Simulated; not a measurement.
# Pd4Lu4Pb2, PBE: a self-consistent calculation at fixed positions

Program: an electronic-structure code (development build), plane waves with its own PAW datasets. The cell is strained, with displaced atoms. It was generated, and needn't be a real material.

## Input

Lengths are in Å, energies in eV and positions fractional. Keys for the starting density, mixing and convergence are left out.

```yaml
crystal:
  lattice:
    - [7.570857, 0.038712, -0.04658]
    - [0.038712, 7.812262, 0.103051]
    - [-0.021555, 0.047686, 3.572626]
  atoms:
    - { symbol: Pd, position: [0.365118, 0.86714, 0.999941] }
    - { symbol: Pd, position: [0.121432, 0.363258, 0.993178] }
    - { symbol: Pd, position: [0.611954, 0.142469, 0.03392] }
    - { symbol: Pd, position: [0.884992, 0.632589, 0.009188] }
    - { symbol: Lu, position: [0.201771, 0.652037, 0.556212] }
    - { symbol: Lu, position: [0.318639, 0.146318, 0.536626] }
    - { symbol: Lu, position: [0.823979, 0.33057, 0.418412] }
    - { symbol: Lu, position: [0.661402, 0.832852, 0.520524] }
    - { symbol: Pb, position: [0.997108, 0.983049, 0.021279] }
    - { symbol: Pb, position: [0.490217, 0.505107, 0.988764] }
kpoints:
  mp_grid: { grid: [3, 3, 5], shift: [0.0, 0.0, 0.5] }
magnetization:
  spin_polarized: false
scf:
  occupations: { method: fermi_dirac }
  lower_state_search: "off"
hamiltonian:
  pseudopotentials: { kind: paw }
  xc: pbe
basis:
  ecutwfc: 420
```

## Result

- Free energy: -110641.0978 eV per cell, -11064.1098 eV per atom (its zero depends on the PAW datasets)
- Energy extrapolated to zero smearing: -110641.0225 eV per cell
- Valence electrons: 200
- k-points at the start of the run: 23
- Spin: not polarised

Electrons near each atom are the smooth valence density's integral over a sphere (radii in Å: Pd 1.40, Lu 1.40, Pb 1.40). The spheres may overlap, only waves up to 11 Å⁻¹ are summed, and the values aren't ionic charges.

| Atom | Electrons |
|---|---|
| Pd 1 | 17.53 |
| Pd 2 | 17.43 |
| Pd 3 | 17.44 |
| Pd 4 | 17.38 |
| Lu 5 | 23.01 |
| Lu 6 | 22.95 |
| Lu 7 | 22.94 |
| Lu 8 | 22.89 |
| Pb 9 | 12.13 |
| Pb 10 | 12.19 |

Long-wave Fourier components of the smooth valence density, as its integral over the cell times exp(-iG·r), in electrons:

| h k l | d, Å | Re | Im |
|---|---|---|---|
| 0 1 0 | 7.810 | 0.41 | 1.12 |
| 1 0 0 | 7.570 | -3.79 | -5.55 |
| 1 1 0 | 5.464 | -24.0 | -4.16 |
| 1 -1 0 | 5.408 | -29.9 | 2.59 |
| 0 2 0 | 3.905 | -20.9 | -2.31 |
| 2 0 0 | 3.785 | -27.2 | 3.28 |
| 0 0 1 | 3.571 | -1.03 | 0.47 |
| 1 2 0 | 3.485 | -24.2 | -3.20 |
| 1 -2 0 | 3.456 | 26.8 | -11.0 |
| 2 1 0 | 3.420 | 9.98 | -2.29 |
| 2 -1 0 | 3.392 | -6.80 | 0.03 |
| 0 1 1 | 3.281 | -15.4 | 0.14 |
| 1 0 -1 | 3.246 | -12.8 | 5.55 |
| 0 1 -1 | 3.216 | 9.75 | -2.14 |

This state isn't known to be the ground state.
